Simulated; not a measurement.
# Pb3Ca, PBE: a self-consistent calculation at fixed positions

Program: an electronic-structure code (development build), plane waves with its own PAW datasets. The cell is a known structure type with other elements put in, at an estimated volume. It was generated, and needn't be a real material.

## Input

Lengths are in Å, energies in eV and positions fractional. Keys for the starting density, mixing and convergence are left out.

```yaml
crystal:
  lattice:
    - [4.781509, 0.0, 0.0]
    - [0.0, 4.781509, 0.0]
    - [0.0, 0.0, 4.781509]
  atoms:
    - { symbol: Pb, position: [0.0, 0.5, 0.5] }
    - { symbol: Pb, position: [0.5, 0.0, 0.5] }
    - { symbol: Pb, position: [0.5, 0.5, 0.0] }
    - { symbol: Ca, position: [0.0, 0.0, 0.0] }
kpoints:
  mp_grid: { grid: [4, 4, 4], shift: [0.5, 0.5, 0.5] }
magnetization:
  spin_polarized: false
scf:
  occupations: { method: fermi_dirac }
  lower_state_search: "off"
hamiltonian:
  pseudopotentials: { kind: paw }
  xc: pbe
basis:
  ecutwfc: 420
```

## Result

- Free energy: -37537.3303 eV per cell, -9384.3326 eV per atom (its zero depends on the PAW datasets)
- Energy extrapolated to zero smearing: -37537.2980 eV per cell
- Valence electrons: 52
- k-points at the start of the run: 4
- Spin: not polarised

Electrons near each atom are the smooth valence density's integral over a sphere (radii in Å: Pb 1.40, Ca 1.40). The spheres may overlap, only waves up to 11 Å⁻¹ are summed, and the values aren't ionic charges.

| Atom | Electrons |
|---|---|
| Pb 1 | 12.07 |
| Pb 2 | 12.07 |
| Pb 3 | 12.07 |
| Ca 4 | 8.48 |

Long-wave Fourier components of the smooth valence density, as its integral over the cell times exp(-iG·r), in electrons:

| h k l | d, Å | Re | Im |
|---|---|---|---|
| 0 0 1 | 4.782 | -3.08 | 0.00 |
| 0 1 0 | 4.782 | -3.08 | 0.00 |
| 1 0 0 | 4.782 | -3.08 | 0.00 |
| 0 1 1 | 3.381 | -2.31 | 0.00 |
| 0 1 -1 | 3.381 | -2.31 | 0.00 |
| 1 0 1 | 3.381 | -2.31 | 0.00 |
| 1 0 -1 | 3.381 | -2.31 | 0.00 |
| 1 1 0 | 3.381 | -2.31 | 0.00 |
| 1 -1 0 | 3.381 | -2.31 | 0.00 |
| 1 1 1 | 2.761 | 25.6 | 0.00 |
| 1 1 -1 | 2.761 | 25.6 | 0.00 |
| 1 -1 1 | 2.761 | 25.6 | 0.00 |
| 1 -1 -1 | 2.761 | 25.6 | 0.00 |
| 0 0 2 | 2.391 | 21.4 | 0.00 |

This state isn't known to be the ground state.
